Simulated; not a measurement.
# Co2Pb8Li6, r2SCAN: a self-consistent calculation at fixed positions

Program: an electronic-structure code (development build), plane waves with its own PAW datasets. The cell is a crystal's, with a point defect. It was generated, and needn't be a real material.

## Input

Lengths are in Å, energies in eV and positions fractional. Keys for the starting density, mixing and convergence are left out.

```yaml
crystal:
  lattice:
    - [6.841395, 0.029815, 0.101127]
    - [0.034186, 7.344623, -0.164016]
    - [-2.249412, -0.144611, 6.359299]
  atoms:
    - { symbol: Co, position: [0.229399, 0.85674, 0.016157] }
    - { symbol: Pb, position: [0.752761, 0.135788, 0.001549] }
    - { symbol: Pb, position: [0.015762, 0.629269, 0.755458] }
    - { symbol: Pb, position: [0.485613, 0.637572, 0.245135] }
    - { symbol: Pb, position: [0.989133, 0.376129, 0.251837] }
    - { symbol: Pb, position: [0.510476, 0.360097, 0.750099] }
    - { symbol: Pb, position: [0.498811, 0.102173, 0.231602] }
    - { symbol: Co, position: [0.978498, 0.101976, 0.755288] }
    - { symbol: Pb, position: [0.521288, 0.888755, 0.77558] }
    - { symbol: Pb, position: [0.007916, 0.874915, 0.218171] }
    - { symbol: Li, position: [0.752828, 0.593427, 0.012224] }
    - { symbol: Li, position: [0.259283, 0.417995, 0.013087] }
    - { symbol: Li, position: [0.7378, 0.827666, 0.49978] }
    - { symbol: Li, position: [0.231573, 0.193491, 0.50855] }
    - { symbol: Li, position: [0.746674, 0.458771, 0.494042] }
    - { symbol: Li, position: [0.254678, 0.539263, 0.505062] }
kpoints:
  mp_grid: { grid: [3, 3, 3], shift: [0.0, 0.5, 0.0] }
magnetization:
  spin_polarized: false
scf:
  occupations: { method: fermi_dirac }
  lower_state_search: "off"
hamiltonian:
  pseudopotentials: { kind: paw }
  xc: r2scan
basis:
  ecutwfc: 500
```

## Result

- Free energy: -106849.8026 eV per cell, -6678.1127 eV per atom (its zero depends on the PAW datasets)
- Energy extrapolated to zero smearing: -106849.6148 eV per cell
- Valence electrons: 164
- k-points at the start of the run: 14
- Spin: not polarised

Electrons near each atom are the smooth valence density's integral over a sphere (radii in Å: Co 1.39, Pb 1.40, Li 1.40). The spheres may overlap, only waves up to 11 Å⁻¹ are summed, and the values aren't ionic charges.

| Atom | Electrons |
|---|---|
| Co 1 | 16.89 |
| Pb 2 | 12.69 |
| Pb 3 | 12.22 |
| Pb 4 | 12.27 |
| Pb 5 | 12.35 |
| Pb 6 | 12.32 |
| Pb 7 | 12.13 |
| Co 8 | 16.13 |
| Pb 9 | 12.16 |
| Pb 10 | 12.22 |
| Li 11 | 3.01 |
| Li 12 | 2.99 |
| Li 13 | 3.00 |
| Li 14 | 3.07 |
| Li 15 | 3.08 |
| Li 16 | 3.13 |

Long-wave Fourier components of the smooth valence density, as its integral over the cell times exp(-iG·r), in electrons:

| h k l | d, Å | Re | Im |
|---|---|---|---|
| 0 1 0 | 7.339 | 18.3 | 3.16 |
| 1 0 0 | 6.483 | 5.95 | -1.37 |
| 0 0 1 | 6.387 | 29.3 | 2.02 |
| 1 0 -1 | 5.515 | 6.92 | -8.05 |
| 0 1 -1 | 4.926 | 13.4 | 2.23 |
| 1 -1 0 | 4.873 | -14.2 | 1.11 |
| 1 1 0 | 4.845 | 20.5 | 0.43 |
| 0 1 1 | 4.718 | 24.2 | 10.2 |
| 1 1 -1 | 4.480 | 26.8 | -3.61 |
| 1 -1 -1 | 4.341 | -16.3 | -11.3 |
| 1 0 1 | 3.961 | -3.06 | 0.09 |
| 0 2 0 | 3.670 | 3.08 | 0.91 |
| 1 -1 1 | 3.531 | -19.7 | 1.05 |
| 1 1 1 | 3.442 | 14.1 | 3.98 |

This state isn't known to be the ground state.
